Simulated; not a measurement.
# Fe2Cs2Se4, LDA: a self-consistent calculation at fixed positions

Program: an electronic-structure code (development build), plane waves with its own PAW datasets. The cell is a known structure type with other elements put in, then strained and with its atoms displaced. It was generated, and needn't be a real material.

## Input

Lengths are in Å, energies in eV and positions fractional. Keys for the starting density, mixing and convergence are left out.

```yaml
crystal:
  lattice:
    - [3.827055, 6.100343, -0.043421]
    - [3.747016, -6.050179, -0.009073]
    - [2.30866, 0.030113, -5.323296]
  atoms:
    - { symbol: Fe, position: [0.008302, 0.996835, 0.722522], spin: 4, spin_axis: [0.54707, 0.35345, -0.75881] }
    - { symbol: Fe, position: [0.995217, 0.020014, 0.25307], spin: 4, spin_axis: [-0.13032, 0.41249, 0.90159] }
    - { symbol: Cs, position: [0.354777, 0.619517, 0.732178] }
    - { symbol: Cs, position: [0.631825, 0.337395, 0.275574] }
    - { symbol: Se, position: [0.282445, 0.035678, 0.92715] }
    - { symbol: Se, position: [0.943145, 0.704676, 0.608886] }
    - { symbol: Se, position: [0.693207, 0.92032, 0.097199] }
    - { symbol: Se, position: [0.100457, 0.312921, 0.384924] }
kpoints:
  mp_grid: { grid: [3, 3, 4], shift: [0.5, 0.5, 0.5] }
magnetization:
  noncollinear: true
  spin_orbit: false
scf:
  occupations: { method: gaussian, width: 0.0153 }
hamiltonian:
  pseudopotentials: { kind: paw }
  xc: lda
basis:
  ecutwfc: 420
```

## Result

- Free energy: -41387.6457 eV per cell, -5173.4557 eV per atom (its zero depends on the PAW datasets)
- Energy extrapolated to zero smearing: -41387.6457 eV per cell
- Valence electrons: 114
- k-points at the start of the run: 18
- Spin: spinor wavefunctions
- Total spin moment of the cell: about (0.0, 0.0, 0.0) μB

Electrons near each atom are the smooth valence density's integral over a sphere (radii in Å: Fe 1.40, Cs 1.40, Se 1.40). The spheres may overlap, only waves up to 11 Å⁻¹ are summed, and the values aren't ionic charges. The spin moments are the program's own, under a smooth weight round each atom that overlaps its neighbours', so an atom can show some of a neighbour's spin and they needn't add up to the total.

| Atom | Electrons | Spin moment (x, y, z), μB |
|---|---|---|
| Fe 1 | 15.68 | 1.03, -0.10, -2.54 |
| Fe 2 | 15.61 | -1.04, 0.10, 2.57 |
| Cs 3 | 6.68 | 0.00, 0.00, 0.00 |
| Cs 4 | 6.68 | 0.00, 0.00, 0.00 |
| Se 5 | 14.99 | -0.01, 0.00, 0.01 |
| Se 6 | 15.09 | 0.04, 0.00, -0.09 |
| Se 7 | 14.98 | -0.01, 0.00, 0.03 |
| Se 8 | 15.14 | -0.01, 0.00, 0.03 |

Long-wave Fourier components of the smooth valence density, as its integral over the cell times exp(-iG·r), in electrons:

| h k l | d, Å | Re | Im |
|---|---|---|---|
| 1 -1 0 | 6.075 | 33.2 | 0.93 |
| 1 0 0 | 6.044 | 37.6 | -4.74 |
| 0 1 0 | 5.993 | 37.7 | 1.60 |
| 0 0 1 | 5.307 | -1.63 | -2.43 |
| 1 0 1 | 4.955 | -11.6 | 3.23 |
| 0 1 1 | 4.907 | 4.86 | 1.05 |
| 1 -1 1 | 4.008 | 19.5 | -1.75 |
| 1 -1 -1 | 3.986 | -26.4 | 1.32 |
| 1 1 1 | 3.654 | -3.70 | -1.06 |
| 2 -1 0 | 3.511 | 21.6 | -3.09 |
| 1 -2 0 | 3.481 | 17.1 | -0.69 |
| 1 1 0 | 3.464 | 0.84 | 0.14 |
| 1 0 -1 | 3.429 | -33.9 | -1.29 |
| 0 1 -1 | 3.427 | 40.5 | 2.72 |

This state isn't known to be the ground state.
